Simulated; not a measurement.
# S6Ir3, PBE with spin-orbit coupling: a self-consistent calculation at fixed positions

Program: an electronic-structure code (development build), plane waves with its own PAW datasets. The cell is a known structure type with other elements put in, at an estimated volume. It was generated, and needn't be a real material.

## Input

Lengths are in Å, energies in eV and positions fractional. Keys for the starting density, mixing and convergence are left out.

```yaml
crystal:
  lattice:
    - [0.0, 3.587957, 0.0]
    - [8.899963, -1.793979, 0.0]
    - [0.036635, 0.0, -4.770142]
  atoms:
    - { symbol: S, position: [0.4557, 0.9114, 0.2225] }
    - { symbol: S, position: [0.5443, 0.0886, 0.7775] }
    - { symbol: S, position: [0.8788, 0.7576, 0.7139] }
    - { symbol: S, position: [0.1212, 0.2424, 0.2861] }
    - { symbol: S, position: [0.7806, 0.5612, 0.2402] }
    - { symbol: S, position: [0.2194, 0.4388, 0.7598] }
    - { symbol: Ir, position: [0.3405, 0.681, 0.9979] }
    - { symbol: Ir, position: [0.6595, 0.319, 0.0021] }
    - { symbol: Ir, position: [0.0, 0.0, 0.5] }
kpoints:
  mp_grid: { grid: [5, 2, 4], shift: [0.0, 0.0, 0.0] }
magnetization:
  noncollinear: true
  spin_orbit: true
scf:
  occupations: { method: fermi_dirac }
hamiltonian:
  pseudopotentials: { kind: paw_fr }
  xc: pbe
basis:
  ecutwfc: 420
```

## Result

- Free energy: -41317.2855 eV per cell, -4590.8095 eV per atom (its zero depends on the PAW datasets)
- Energy extrapolated to zero smearing: -41317.2361 eV per cell
- Valence electrons: 87
- k-points at the start of the run: 22
- Spin: spinor wavefunctions, with every site's spin moment under 0.01 μB

Electrons near each atom are the smooth valence density's integral over a sphere (radii in Å: S 1.32, Ir 1.40). The spheres may overlap, only waves up to 11 Å⁻¹ are summed, and the values aren't ionic charges.

| Atom | Electrons |
|---|---|
| S 1 | 5.51 |
| S 2 | 5.51 |
| S 3 | 5.54 |
| S 4 | 5.54 |
| S 5 | 5.43 |
| S 6 | 5.43 |
| Ir 7 | 16.26 |
| Ir 8 | 16.26 |
| Ir 9 | 16.23 |

Long-wave Fourier components of the smooth valence density, as the integral over the cell of the density times exp(-iG·r), in electrons:

| h k l | d, Å | Re | Im |
|---|---|---|---|
| 0 1 0 | 8.900 | 2.14 | 0.00 |
| 0 0 1 | 4.770 | 13.5 | 0.00 |
| 0 2 0 | 4.450 | -2.58 | 0.00 |
| 0 1 1 | 4.218 | -23.7 | 0.00 |
| 0 1 -1 | 4.191 | -21.7 | 0.00 |
| 1 0 0 | 3.517 | -1.10 | 0.00 |
| 1 -1 0 | 3.517 | -1.10 | 0.00 |
| 0 2 1 | 3.266 | -21.8 | 0.00 |
| 0 2 -1 | 3.241 | -23.1 | 0.00 |
| 1 -2 0 | 3.070 | 20.2 | 0.00 |
| 1 1 0 | 3.070 | 20.2 | 0.00 |
| 0 3 0 | 2.967 | 25.5 | 0.00 |
| 1 0 1 | 2.833 | -20.5 | 0.00 |
| 1 -1 -1 | 2.833 | -20.5 | 0.00 |

This state isn't known to be the ground state.
